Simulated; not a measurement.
# Ho2Ni4, r2SCAN +U: a self-consistent calculation at fixed positions

Program: an electronic-structure code (development build), plane waves with its own PAW datasets. The cell matches entry 1538295 of the Crystallography Open Database, at 1.004 times its volume per atom.

## Input

Lengths are in Å, energies in eV and positions fractional. Keys for the starting density, mixing and convergence are left out.

```yaml
crystal:
  lattice:
    - [0.0, 3.57126046, 3.57126046]
    - [3.57126046, 0.0, 3.57126046]
    - [3.57126046, 3.57126046, 0.0]
  atoms:
    - { symbol: Ho, position: [0.0, 0.0, 0.0], spin: 4.0 }
    - { symbol: Ho, position: [0.25, 0.25, 0.25], spin: -4.0 }
    - { symbol: Ni, position: [0.625, 0.625, 0.625], spin: 2.0 }
    - { symbol: Ni, position: [0.125, 0.625, 0.625], spin: -2.0 }
    - { symbol: Ni, position: [0.625, 0.625, 0.125], spin: 2.0 }
    - { symbol: Ni, position: [0.625, 0.125, 0.625], spin: -2.0 }
kpoints:
  mp_grid: { grid: [5, 5, 5], shift: [0.0, 0.0, 0.0] }
magnetization:
  spin_polarized: true
scf:
  occupations: { method: fermi_dirac, width: 0.0195 }
hamiltonian:
  pseudopotentials: { kind: paw }
  xc: r2scan
  hubbard:
    projectors: all-electron-ortho-atomic
    sites: [{ species: Ni, l: d, u_eff: 6.8 }]
basis:
  ecutwfc: 500
```

## Result

- Free energy: -46037.2346 eV per cell, -7672.8724 eV per atom (its zero depends on the PAW datasets)
- Energy extrapolated to zero smearing: -46037.2295 eV per cell
- Valence electrons: 114
- k-points at the start of the run: 63 (the crystal's symmetry wasn't imposed)
- Spin: collinear
- Total spin moment of the cell: about 0.0 μB

Electrons near each atom are the smooth valence density's integral over a sphere (radii in Å: Ho 1.40, Ni 1.38). The spheres may overlap, only waves up to 11 Å⁻¹ are summed, and the values aren't ionic charges. The spin moments are the program's own, from other spheres that don't overlap.

| Atom | Electrons | Spin moment, μB |
|---|---|---|
| Ho 1 | 18.99 | 3.89 |
| Ho 2 | 18.99 | -3.89 |
| Ni 3 | 17.81 | 0.98 |
| Ni 4 | 17.80 | -0.98 |
| Ni 5 | 17.80 | 0.98 |
| Ni 6 | 17.81 | -0.98 |

Long-wave Fourier components of the smooth valence density, as its integral over the cell times exp(-iG·r), in electrons:

| h k l | d, Å | Re | Im |
|---|---|---|---|
| 0 0 1 | 4.124 | -5.66 | 5.67 |
| 0 1 0 | 4.124 | -5.67 | 5.66 |
| 1 0 0 | 4.124 | -5.67 | 5.66 |
| 1 1 1 | 4.124 | -5.66 | -5.67 |
| 0 1 -1 | 2.525 | 23.3 | 0.00 |
| 1 0 -1 | 2.525 | 23.3 | 0.00 |
| 1 1 2 | 2.525 | 23.5 | 0.00 |
| 1 2 1 | 2.525 | 23.3 | 0.00 |
| 1 -1 0 | 2.525 | 23.5 | 0.00 |
| 2 1 1 | 2.525 | 23.3 | 0.00 |
| 0 1 2 | 2.154 | 25.9 | 25.9 |
| 0 2 1 | 2.154 | 25.9 | 25.9 |
| 1 0 2 | 2.154 | 25.9 | 25.9 |
| 1 1 -1 | 2.154 | 26.0 | -26.0 |

This state isn't known to be the ground state. An open f shell has many self-consistent states, and a run often ends in a higher one.
